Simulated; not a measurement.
# Mg4Pd4Eu4, r2SCAN: a self-consistent calculation at fixed positions

Program: an electronic-structure code (development build), plane waves with its own PAW datasets. The cell matches entry 1536950 of the Crystallography Open Database, at 0.964 times its volume per atom.

## Input

Lengths are in Å, energies in eV and positions fractional. Keys for the starting density, mixing and convergence are left out.

```yaml
crystal:
  lattice:
    - [7.44616159, 0.0, 0.0]
    - [0.0, 4.34877172, 0.0]
    - [0.0, 0.0, 8.55659136]
  atoms:
    - { symbol: Mg, position: [0.1368, 0.25, 0.0623] }
    - { symbol: Mg, position: [0.3632, 0.75, 0.5623] }
    - { symbol: Mg, position: [0.6368, 0.25, 0.4377] }
    - { symbol: Mg, position: [0.8632, 0.75, 0.9377] }
    - { symbol: Pd, position: [0.2748, 0.25, 0.37819] }
    - { symbol: Pd, position: [0.2252, 0.75, 0.87819] }
    - { symbol: Pd, position: [0.7748, 0.25, 0.12181] }
    - { symbol: Pd, position: [0.7252, 0.75, 0.62181] }
    - { symbol: Eu, position: [0.0298, 0.25, 0.67711] }
    - { symbol: Eu, position: [0.4702, 0.75, 0.17711] }
    - { symbol: Eu, position: [0.5298, 0.25, 0.82289] }
    - { symbol: Eu, position: [0.9702, 0.75, 0.32289] }
kpoints:
  mp_grid: { grid: [3, 4, 2], shift: [0.5, 0.0, 0.0] }
magnetization:
  spin_polarized: false
scf:
  occupations: { method: fermi_dirac, width: 0.0149 }
  lower_state_search: standard
hamiltonian:
  pseudopotentials: { kind: paw }
  xc: r2scan
basis:
  ecutwfc: 500
```

## Result

- Free energy: -70746.8150 eV per cell, -5895.5679 eV per atom (its zero depends on the PAW datasets)
- Energy extrapolated to zero smearing: -70746.8009 eV per cell
- Valence electrons: 180
- k-points at the start of the run: 12
- Spin: not polarised

Electrons near each atom are the smooth valence density's integral over a sphere (radii in Å: Mg 1.40, Pd 1.40, Eu 1.40). The spheres may overlap, only waves up to 11 Å⁻¹ are summed, and the values aren't ionic charges.

| Atom | Electrons |
|---|---|
| Mg 1 | 9.03 |
| Mg 2 | 9.03 |
| Mg 3 | 9.03 |
| Mg 4 | 9.03 |
| Pd 5 | 17.33 |
| Pd 6 | 17.33 |
| Pd 7 | 17.33 |
| Pd 8 | 17.33 |
| Eu 9 | 14.67 |
| Eu 10 | 14.67 |
| Eu 11 | 14.67 |
| Eu 12 | 14.67 |

Long-wave Fourier components of the smooth valence density, as its integral over the cell times exp(-iG·r), in electrons:

| h k l | d, Å | Re | Im |
|---|---|---|---|
| 1 0 1 | 5.617 | 4.18 | 0.00 |
| 1 0 -1 | 5.617 | 4.18 | 0.00 |
| 0 0 2 | 4.278 | -4.61 | 0.00 |
| 0 1 1 | 3.877 | -8.70 | 0.00 |
| 0 1 -1 | 3.877 | 8.70 | 0.00 |
| 2 0 0 | 3.723 | -14.0 | 0.00 |
| 1 0 2 | 3.710 | 30.0 | 0.00 |
| 1 0 -2 | 3.710 | -30.0 | 0.00 |
| 1 1 1 | 3.439 | 19.2 | 0.00 |
| 1 1 -1 | 3.439 | 19.2 | 0.00 |
| 1 -1 1 | 3.439 | -19.2 | 0.00 |
| 1 -1 -1 | 3.439 | -19.2 | 0.00 |
| 2 0 1 | 3.414 | 13.5 | 0.00 |
| 2 0 -1 | 3.414 | -13.5 | 0.00 |

This state isn't known to be the ground state.
